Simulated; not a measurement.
# Ti2Cl2O2, r2SCAN +U: a self-consistent calculation at fixed positions

Program: an electronic-structure code (development build), plane waves with its own PAW datasets. The cell is strained, with displaced atoms. It was generated, and needn't be a real material.

## Input

Lengths are in Å, energies in eV and positions fractional. Keys for the starting density, mixing and convergence are left out.

```yaml
crystal:
  lattice:
    - [3.898465, 0.029231, 0.046425]
    - [0.026069, 3.434344, -0.025714]
    - [0.098363, -0.061091, 8.485443]
  atoms:
    - { symbol: Ti, position: [0.999748, 0.469783, 0.114864], spin: 1.0 }
    - { symbol: Ti, position: [0.514782, 0.96562, 0.87851], spin: -1.0 }
    - { symbol: Cl, position: [0.978915, 0.003423, 0.296555], spin: 0.0 }
    - { symbol: Cl, position: [0.426839, 0.495431, 0.708951], spin: 0.0 }
    - { symbol: O, position: [0.964312, 0.986713, 0.946745], spin: 0.0 }
    - { symbol: O, position: [0.487613, 0.542867, 0.053872], spin: 0.0 }
kpoints:
  mp_grid: { grid: [5, 5, 2], shift: [0.5, 0.0, 0.0] }
magnetization:
  spin_polarized: true
scf:
  occupations: { method: fermi_dirac, width: 0.0588 }
hamiltonian:
  pseudopotentials: { kind: paw }
  xc: r2scan
  hubbard:
    projectors: all-electron-ortho-atomic
    sites: [{ species: Ti, l: d, u: 4.83, j: 0.88 }]
total_charge: -1
basis:
  ecutwfc: 500
```

## Result

- Free energy: -8310.5447 eV per cell, -1385.0908 eV per atom (its zero depends on the PAW datasets)
- Energy extrapolated to zero smearing: -8310.5438 eV per cell
- Valence electrons: 51
- k-points at the start of the run: 26
- Spin: collinear
- Total spin moment of the cell: about 1.0 μB

Electrons near each atom are the smooth valence density's integral over a sphere (radii in Å: Ti 1.40, Cl 1.28, O 0.95). The spheres may overlap, only waves up to 11 Å⁻¹ are summed, and the values aren't ionic charges. The spin moments are the program's own, from other spheres that don't overlap.

| Atom | Electrons | Spin moment, μB |
|---|---|---|
| Ti 1 | 11.49 | 1.25 |
| Ti 2 | 11.47 | -0.62 |
| Cl 3 | 6.47 | 0.02 |
| Cl 4 | 6.49 | -0.01 |
| O 5 | 5.83 | 0.05 |
| O 6 | 5.82 | 0.00 |

Long-wave Fourier components of the smooth valence density, as its integral over the cell times exp(-iG·r), in electrons:

| h k l | d, Å | Re | Im |
|---|---|---|---|
| 0 0 1 | 8.483 | 23.9 | 0.19 |
| 0 0 2 | 4.242 | 1.39 | 0.20 |
| 1 0 0 | 3.897 | 0.53 | 0.11 |
| 1 0 1 | 3.574 | 1.37 | -14.2 |
| 1 0 -1 | 3.510 | -1.38 | 17.1 |
| 0 1 0 | 3.434 | -0.03 | 1.70 |
| 0 1 -1 | 3.200 | 1.37 | -3.96 |
| 0 1 1 | 3.167 | -2.16 | 7.35 |
| 1 0 2 | 2.904 | -2.08 | -3.85 |
| 1 0 -2 | 2.837 | 2.76 | 6.72 |
| 0 0 3 | 2.828 | 0.87 | -1.04 |
| 0 1 -2 | 2.689 | 1.80 | -20.1 |
| 0 1 2 | 2.650 | -2.54 | 22.1 |
| 1 1 0 | 2.596 | 0.39 | 0.01 |

This state isn't known to be the ground state.
